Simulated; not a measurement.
# N8Si6, PBE: a self-consistent calculation at fixed positions

Program: an electronic-structure code (development build), plane waves with its own PAW datasets. The cell is strained, with displaced atoms. It was generated, and needn't be a real material.

## Input

Lengths are in Å, energies in eV and positions fractional. Keys for the starting density, mixing and convergence are left out.

```yaml
crystal:
  lattice:
    - [-3.377114, 3.349584, 3.439736]
    - [3.307097, -3.33249, 3.352625]
    - [3.291791, 3.247167, -3.422642]
  atoms:
    - { symbol: "N", position: [0.551382, 0.539539, 0.551586] }
    - { symbol: "N", position: [0.458852, 0.548155, 0.028344] }
    - { symbol: "N", position: [0.490199, 0.005108, 0.926497] }
    - { symbol: "N", position: [0.015439, 0.44996, 0.491611] }
    - { symbol: "N", position: [0.927045, 0.489249, 0.005999] }
    - { symbol: "N", position: [0.069073, 0.023079, 0.04856] }
    - { symbol: "N", position: [0.990802, 0.936599, 0.496651] }
    - { symbol: "N", position: [0.516411, 0.994341, 0.442474] }
    - { symbol: Si, position: [0.254953, 0.131331, 0.868577] }
    - { symbol: Si, position: [0.904745, 0.259783, 0.133808] }
    - { symbol: Si, position: [0.758521, 0.370277, 0.596768] }
    - { symbol: Si, position: [0.602768, 0.724807, 0.340926] }
    - { symbol: Si, position: [0.109472, 0.83155, 0.215428] }
    - { symbol: Si, position: [0.383792, 0.63314, 0.742122] }
kpoints:
  mp_grid: { grid: [4, 4, 4], shift: [0.0, 0.0, 0.0] }
magnetization:
  spin_polarized: false
scf:
  occupations: { method: fermi_dirac }
  lower_state_search: "off"
hamiltonian:
  pseudopotentials: { kind: paw }
  xc: pbe
basis:
  ecutwfc: 420
```

## Result

- Free energy: -6895.5072 eV per cell, -492.5362 eV per atom (its zero depends on the PAW datasets)
- Energy extrapolated to zero smearing: -6895.5072 eV per cell
- Valence electrons: 64
- k-points at the start of the run: 36
- Spin: not polarised

Electrons near each atom are the smooth valence density's integral over a sphere (radii in Å: N 1.02, Si 1.40). The spheres may overlap, only waves up to 11 Å⁻¹ are summed, and the values aren't ionic charges.

| Atom | Electrons |
|---|---|
| N 1 | 5.15 |
| N 2 | 5.40 |
| N 3 | 5.14 |
| N 4 | 5.27 |
| N 5 | 5.32 |
| N 6 | 5.13 |
| N 7 | 5.08 |
| N 8 | 5.12 |
| Si 9 | 4.75 |
| Si 10 | 4.86 |
| Si 11 | 4.62 |
| Si 12 | 5.99 |
| Si 13 | 5.20 |
| Si 14 | 5.02 |

Long-wave Fourier components of the smooth valence density, as its integral over the cell times exp(-iG·r), in electrons:

| h k l | d, Å | Re | Im |
|---|---|---|---|
| 1 0 -1 | 4.782 | -0.28 | -0.36 |
| 1 0 0 | 4.742 | -0.39 | 0.09 |
| 1 -1 0 | 4.725 | -0.58 | -0.12 |
| 0 1 -1 | 4.720 | -0.13 | -0.24 |
| 0 1 0 | 4.683 | -0.51 | 2.22 |
| 0 0 1 | 4.605 | 0.04 | -1.39 |
| 1 1 -1 | 3.396 | 0.58 | -2.45 |
| 1 -1 -1 | 3.298 | -0.78 | -0.92 |
| 1 -1 1 | 3.297 | 0.47 | -1.80 |
| 2 0 -1 | 2.782 | -0.39 | 7.46 |
| 2 -1 -1 | 2.751 | 0.95 | -8.67 |
| 1 1 -2 | 2.748 | 1.43 | 7.48 |
| 2 -1 0 | 2.743 | 0.24 | -7.31 |
| 0 2 -1 | 2.734 | -0.28 | -7.01 |

This state isn't known to be the ground state.
